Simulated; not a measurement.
# Ba2LaVO6, r2SCAN +U: a self-consistent calculation at fixed positions

Program: an electronic-structure code (development build), plane waves with its own PAW datasets. The cell is a known structure type with other elements put in, then strained and with its atoms displaced. It was generated, and needn't be a real material.

## Input

Lengths are in Å, energies in eV and positions fractional. Keys for the starting density, mixing and convergence are left out.

```yaml
crystal:
  lattice:
    - [1.767746, 3.103296, 4.906888]
    - [1.743123, -3.002063, 4.853259]
    - [3.59751, -0.029328, -4.910786]
  atoms:
    - { symbol: Ba, position: [0.258033, 0.256517, 0.75573] }
    - { symbol: Ba, position: [0.735953, 0.752012, 0.243246] }
    - { symbol: La, position: [0.001402, 0.989868, 0.992165] }
    - { symbol: V, position: [0.514, 0.496468, 0.502144] }
    - { symbol: O, position: [0.282829, 0.276826, 0.351312] }
    - { symbol: O, position: [0.728357, 0.723082, 0.657272] }
    - { symbol: O, position: [0.266933, 0.761865, 0.720417] }
    - { symbol: O, position: [0.24877, 0.724196, 0.279818] }
    - { symbol: O, position: [0.721511, 0.2289, 0.246771] }
    - { symbol: O, position: [0.747041, 0.267327, 0.727023] }
kpoints:
  mp_grid: { grid: [4, 4, 4], shift: [0.5, 0.0, 0.0] }
magnetization:
  spin_polarized: true
scf:
  occupations: { method: fermi_dirac }
hamiltonian:
  pseudopotentials: { kind: paw }
  xc: r2scan
  hubbard:
    projectors: all-electron-ortho-atomic
    sites: [{ species: V, l: d, u: 1.92, j: 0.91 }]
basis:
  ecutwfc: 500
```

## Result

- Free energy: -24535.3706 eV per cell, -2453.5371 eV per atom (its zero depends on the PAW datasets)
- Energy extrapolated to zero smearing: -24535.3703 eV per cell
- Valence electrons: 80
- k-points at the start of the run: 32
- Spin: collinear, with every site's spin moment under 0.01 μB

Electrons near each atom are the smooth valence density's integral over a sphere (radii in Å: Ba 1.40, La 1.40, V 1.40, O 0.95). The spheres may overlap, only waves up to 11 Å⁻¹ are summed, and the values aren't ionic charges.

| Atom | Electrons |
|---|---|
| Ba 1 | 7.34 |
| Ba 2 | 7.34 |
| La 3 | 8.38 |
| V 4 | 12.84 |
| O 5 | 5.65 |
| O 6 | 5.69 |
| O 7 | 5.66 |
| O 8 | 5.66 |
| O 9 | 5.67 |
| O 10 | 5.68 |

Eigenvalues of the Hubbard occupation matrices (spin up; spin down):

- V 4 3d: 0.24 0.25 0.25 0.40 0.40; 0.24 0.25 0.25 0.40 0.40

Long-wave Fourier components of the smooth valence density, as its integral over the cell times exp(-iG·r), in electrons:

| h k l | d, Å | Re | Im |
|---|---|---|---|
| 0 0 1 | 5.047 | -11.9 | 0.59 |
| 1 0 0 | 5.018 | -7.62 | 0.79 |
| 0 1 0 | 4.938 | -5.63 | 0.21 |
| 1 1 -1 | 4.889 | -6.54 | 0.46 |
| 1 0 -1 | 4.331 | 14.9 | -0.29 |
| 1 1 0 | 4.300 | 16.0 | 1.26 |
| 0 1 -1 | 4.288 | 15.1 | -0.23 |
| 1 0 1 | 3.092 | 13.0 | 1.28 |
| 0 1 1 | 3.070 | 12.9 | -0.61 |
| 1 -1 0 | 3.052 | 10.1 | -1.15 |
| 1 1 -2 | 3.042 | 8.51 | 0.03 |
| 2 1 -1 | 3.033 | 10.5 | -0.04 |
| 1 2 -1 | 2.983 | 9.77 | -0.94 |
| 1 1 1 | 2.627 | 3.09 | 0.73 |

This state isn't known to be the ground state.
